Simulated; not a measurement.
# Pb2Cl2, r2SCAN: a self-consistent calculation at fixed positions

Program: an electronic-structure code (development build), plane waves with its own PAW datasets. The cell is a known structure type with other elements put in, at an estimated volume. It was generated, and needn't be a real material.

## Input

Lengths are in Å, energies in eV and positions fractional. Keys for the starting density, mixing and convergence are left out.

```yaml
crystal:
  lattice:
    - [0.0, 4.647529, 0.0]
    - [4.647529, 0.0, 0.0]
    - [2.323765, 2.323765, -5.657234]
  atoms:
    - { symbol: Pb, position: [0.119, 0.119, 0.762] }
    - { symbol: Pb, position: [0.881, 0.881, 0.238] }
    - { symbol: Cl, position: [0.3356, 0.3356, 0.3288] }
    - { symbol: Cl, position: [0.6644, 0.6644, 0.6712] }
kpoints:
  mp_grid: { grid: [4, 4, 3], shift: [0.5, 0.5, 0.5] }
magnetization:
  spin_polarized: false
scf:
  occupations: { method: fermi_dirac, width: 0.0191 }
  lower_state_search: "off"
hamiltonian:
  pseudopotentials: { kind: paw }
  xc: r2scan
basis:
  ecutwfc: 500
```

## Result

- Free energy: -26009.6584 eV per cell, -6502.4146 eV per atom (its zero depends on the PAW datasets)
- Energy extrapolated to zero smearing: -26009.6567 eV per cell
- Valence electrons: 42
- k-points at the start of the run: 16
- Spin: not polarised

Electrons near each atom are the smooth valence density's integral over a sphere (radii in Å: Pb 1.40, Cl 1.28). The spheres may overlap, only waves up to 11 Å⁻¹ are summed, and the values aren't ionic charges.

| Atom | Electrons |
|---|---|
| Pb 1 | 12.01 |
| Pb 2 | 12.01 |
| Cl 3 | 6.24 |
| Cl 4 | 6.24 |

Long-wave Fourier components of the smooth valence density, as its integral over the cell times exp(-iG·r), in electrons:

| h k l | d, Å | Re | Im |
|---|---|---|---|
| 0 0 1 | 5.657 | -3.65 | 0.00 |
| 0 1 0 | 4.299 | 9.40 | 0.00 |
| 0 1 1 | 4.299 | 9.40 | 0.00 |
| 1 0 0 | 4.299 | 9.40 | 0.00 |
| 1 0 1 | 4.299 | 9.40 | 0.00 |
| 1 1 1 | 3.286 | 24.2 | 0.00 |
| 1 -1 0 | 3.286 | 24.1 | 0.00 |
| 0 1 -1 | 2.929 | -2.16 | 0.00 |
| 1 0 2 | 2.929 | -2.16 | 0.00 |
| 1 0 -1 | 2.929 | -2.16 | 0.00 |
| 0 1 2 | 2.929 | -2.16 | 0.00 |
| 1 1 0 | 2.842 | -2.00 | 0.00 |
| 1 1 2 | 2.842 | -2.00 | 0.00 |
| 1 -1 1 | 2.842 | -2.02 | 0.00 |

This state isn't known to be the ground state.
